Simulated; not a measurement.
# PbCu6O8, PBE +U: a self-consistent calculation at fixed positions

Program: an electronic-structure code (development build), plane waves with its own PAW datasets. The cell matches entry 9007697 of the Crystallography Open Database, at 1.040 times its volume per atom.

## Input

Lengths are in Å, energies in eV and positions fractional. Keys for the starting density, mixing and convergence are left out.

```yaml
crystal:
  lattice:
    - [0.0, 4.71854862, 4.71854862]
    - [4.71854862, 0.0, 4.71854862]
    - [4.71854862, 4.71854862, 0.0]
  atoms:
    - { symbol: Pb, position: [0.0, 0.0, 0.0] }
    - { symbol: Cu, position: [0.0, 0.0, 0.5], spin: 1.0 }
    - { symbol: Cu, position: [0.5, 0.5, 0.0], spin: 1.0 }
    - { symbol: Cu, position: [0.5, 0.0, 0.0], spin: 1.0 }
    - { symbol: Cu, position: [0.0, 0.5, 0.5], spin: -1.0 }
    - { symbol: Cu, position: [0.5, 0.0, 0.5], spin: -1.0 }
    - { symbol: Cu, position: [0.0, 0.5, 0.0], spin: -1.0 }
    - { symbol: O, position: [0.145, 0.145, 0.145] }
    - { symbol: O, position: [0.435, 0.855, 0.855] }
    - { symbol: O, position: [0.145, 0.145, 0.565] }
    - { symbol: O, position: [0.855, 0.435, 0.855] }
    - { symbol: O, position: [0.565, 0.145, 0.145] }
    - { symbol: O, position: [0.855, 0.855, 0.855] }
    - { symbol: O, position: [0.145, 0.565, 0.145] }
    - { symbol: O, position: [0.855, 0.855, 0.435] }
kpoints:
  mp_grid: { grid: [4, 4, 4], shift: [0.0, 0.0, 0.0] }
magnetization:
  spin_polarized: true
scf:
  occupations: { method: fermi_dirac }
hamiltonian:
  pseudopotentials: { kind: paw }
  xc: pbe
  hubbard:
    projectors: all-electron-ortho-atomic
    sites: [{ species: Cu, l: d, u_eff: 5.28 }]
basis:
  ecutwfc: 420
```

## Result

- Free energy: -56180.4044 eV per cell, -3745.3603 eV per atom (its zero depends on the PAW datasets)
- Energy extrapolated to zero smearing: -56180.3963 eV per cell
- Valence electrons: 176
- k-points at the start of the run: 24
- Spin: collinear
- Total spin moment of the cell: about 0.0 μB

Electrons near each atom are the smooth valence density's integral over a sphere (radii in Å: Pb 1.40, Cu 1.40, O 0.95). The spheres may overlap, only waves up to 11 Å⁻¹ are summed, and the values aren't ionic charges. The spin moments are the program's own, from other spheres that don't overlap.

| Atom | Electrons | Spin moment, μB |
|---|---|---|
| Pb 1 | 11.95 | 0.00 |
| Cu 2 | 18.99 | 0.54 |
| Cu 3 | 18.99 | 0.54 |
| Cu 4 | 19.00 | 0.54 |
| Cu 5 | 19.00 | -0.54 |
| Cu 6 | 18.99 | -0.54 |
| Cu 7 | 18.99 | -0.54 |
| O 8 | 5.63 | 0.07 |
| O 9 | 5.63 | 0.07 |
| O 10 | 5.63 | -0.07 |
| O 11 | 5.63 | -0.07 |
| O 12 | 5.63 | 0.07 |
| O 13 | 5.63 | 0.07 |
| O 14 | 5.63 | -0.07 |
| O 15 | 5.63 | -0.07 |

Long-wave Fourier components of the smooth valence density, as its integral over the cell times exp(-iG·r), in electrons:

| h k l | d, Å | Re | Im |
|---|---|---|---|
| 0 0 1 | 5.449 | 21.4 | 0.00 |
| 0 1 0 | 5.449 | 21.4 | 0.00 |
| 1 0 0 | 5.449 | 21.4 | 0.00 |
| 1 1 1 | 5.449 | 21.4 | 0.00 |
| 0 1 1 | 4.718 | -33.9 | 0.00 |
| 1 0 1 | 4.718 | -33.9 | 0.00 |
| 1 1 0 | 4.718 | -33.9 | 0.00 |
| 1 2 1 | 3.337 | -19.6 | 0.00 |
| 2 1 1 | 3.337 | -19.6 | 0.00 |
| 0 1 -1 | 3.337 | -19.6 | 0.00 |
| 1 0 -1 | 3.337 | -19.6 | 0.00 |
| 1 1 2 | 3.337 | -19.6 | 0.00 |
| 1 -1 0 | 3.337 | -19.6 | 0.00 |
| 0 1 2 | 2.845 | -4.82 | 0.00 |

This state isn't known to be the ground state.
